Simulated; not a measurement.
# ZrIr3, r2SCAN: a self-consistent calculation at fixed positions

Program: an electronic-structure code (development build), plane waves with its own PAW datasets. The cell is strained, with displaced atoms. It was generated, and needn't be a real material.

## Input

Lengths are in Å, energies in eV and positions fractional. Keys for the starting density, mixing and convergence are left out.

```yaml
crystal:
  lattice:
    - [4.028362, 2.6e-05, -0.014478]
    - [2.6e-05, 4.151139, -0.069534]
    - [-0.014478, -0.069534, 4.05345]
  atoms:
    - { symbol: Zr, position: [0.033932, 0.036877, 0.034534] }
    - { symbol: Ir, position: [0.006013, 0.572482, 0.53428] }
    - { symbol: Ir, position: [0.494991, 0.024678, 0.477776] }
    - { symbol: Ir, position: [0.540596, 0.467396, 0.982125] }
kpoints:
  mp_grid: { grid: [5, 4, 5], shift: [0.0, 0.0, 0.5] }
magnetization:
  spin_polarized: false
scf:
  occupations: { method: fermi_dirac }
  lower_state_search: "off"
hamiltonian:
  pseudopotentials: { kind: paw }
  xc: r2scan
basis:
  ecutwfc: 500
```

## Result

- Free energy: -40043.2506 eV per cell, -10010.8127 eV per atom (its zero depends on the PAW datasets)
- Energy extrapolated to zero smearing: -40043.1993 eV per cell
- Valence electrons: 63
- k-points at the start of the run: 51
- Spin: not polarised

Electrons near each atom are the smooth valence density's integral over a sphere (radii in Å: Zr 1.40, Ir 1.40). The spheres may overlap, only waves up to 11 Å⁻¹ are summed, and the values aren't ionic charges.

| Atom | Electrons |
|---|---|
| Zr 1 | 10.22 |
| Ir 2 | 15.98 |
| Ir 3 | 16.03 |
| Ir 4 | 16.01 |

Long-wave Fourier components of the smooth valence density, as the integral over the cell of the density times exp(-iG·r), in electrons:

| h k l | d, Å | Re | Im |
|---|---|---|---|
| 0 1 0 | 4.149 | -3.50 | -0.81 |
| 0 0 1 | 4.052 | -4.51 | 0.62 |
| 1 0 0 | 4.028 | -4.43 | 0.61 |
| 0 1 -1 | 2.949 | -3.85 | -0.48 |
| 1 -1 0 | 2.890 | -3.98 | -9.90 |
| 1 1 0 | 2.890 | -3.32 | 2.83 |
| 1 0 -1 | 2.867 | -3.21 | 0.73 |
| 0 1 1 | 2.851 | -6.07 | -11.2 |
| 1 0 1 | 2.846 | -4.17 | 3.04 |
| 1 1 -1 | 2.385 | 26.1 | -6.22 |
| 1 -1 1 | 2.374 | 25.6 | 0.52 |
| 1 -1 -1 | 2.333 | 23.3 | 1.67 |
| 1 1 1 | 2.321 | 23.2 | -6.63 |
| 0 2 0 | 2.075 | 18.0 | -5.72 |

This state isn't known to be the ground state.
